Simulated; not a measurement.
# Ni4La2C4, a composed functional: a self-consistent calculation at fixed positions

Program: an electronic-structure code (development build), plane waves with its own PAW datasets. The cell is a known structure type with other elements put in, at an estimated volume. It was generated, and needn't be a real material.

## Input

Lengths are in Å, energies in eV and positions fractional. Keys for the starting density, mixing and convergence are left out.

```yaml
crystal:
  lattice:
    - [5.760446, 0.0, 0.0]
    - [0.0, 5.760446, 0.0]
    - [0.0, 0.0, 3.757349]
  atoms:
    - { symbol: Ni, position: [0.3626, 0.8626, 0.5] }
    - { symbol: Ni, position: [0.1374, 0.3626, 0.5] }
    - { symbol: Ni, position: [0.6374, 0.1374, 0.5] }
    - { symbol: Ni, position: [0.8626, 0.6374, 0.5] }
    - { symbol: La, position: [0.0, 0.0, 0.0] }
    - { symbol: La, position: [0.5, 0.5, 0.0] }
    - { symbol: C, position: [0.1611, 0.6611, 0.5] }
    - { symbol: C, position: [0.3389, 0.1611, 0.5] }
    - { symbol: C, position: [0.8389, 0.3389, 0.5] }
    - { symbol: C, position: [0.6611, 0.8389, 0.5] }
kpoints:
  mp_grid: { grid: [3, 3, 5], shift: [0.0, 0.0, 0.0] }
magnetization:
  spin_polarized: false
scf:
  occupations: { method: cold, width: 0.1152 }
  lower_state_search: "off"
hamiltonian:
  pseudopotentials: { kind: paw }
  xc: { exchange: r2scan, correlation: pbesol }
basis:
  ecutwfc: 500
```

## Result

- Free energy: -36956.2270 eV per cell, -3695.6227 eV per atom (its zero depends on the PAW datasets)
- Energy extrapolated to zero smearing: -36956.2292 eV per cell
- Valence electrons: 110
- k-points at the start of the run: 9
- Spin: not polarised

Electrons near each atom are the smooth valence density's integral over a sphere (radii in Å: Ni 1.38, La 1.40, C 1.06). The spheres may overlap, only waves up to 11 Å⁻¹ are summed, and the values aren't ionic charges.

| Atom | Electrons |
|---|---|
| Ni 1 | 19.70 |
| Ni 2 | 19.70 |
| Ni 3 | 19.70 |
| Ni 4 | 19.70 |
| La 5 | 8.34 |
| La 6 | 8.34 |
| C 7 | 4.55 |
| C 8 | 4.55 |
| C 9 | 4.55 |
| C 10 | 4.55 |

Long-wave Fourier components of the smooth valence density, as its integral over the cell times exp(-iG·r), in electrons:

| h k l | d, Å | Re | Im |
|---|---|---|---|
| 1 1 0 | 4.073 | -17.1 | 0.00 |
| 1 -1 0 | 4.073 | -17.1 | 0.00 |
| 0 0 1 | 3.757 | -60.1 | 0.00 |
| 0 2 0 | 2.880 | -5.01 | 0.00 |
| 2 0 0 | 2.880 | -5.01 | 0.00 |
| 1 1 1 | 2.762 | 31.2 | 0.00 |
| 1 1 -1 | 2.762 | 31.2 | 0.00 |
| 1 -1 1 | 2.762 | 31.2 | 0.00 |
| 1 -1 -1 | 2.762 | 31.2 | 0.00 |
| 1 2 0 | 2.576 | 31.6 | 0.00 |
| 1 -2 0 | 2.576 | -31.6 | 0.00 |
| 2 1 0 | 2.576 | -31.6 | 0.00 |
| 2 -1 0 | 2.576 | 31.6 | 0.00 |
| 0 2 1 | 2.286 | 14.6 | 0.00 |

This state isn't known to be the ground state.
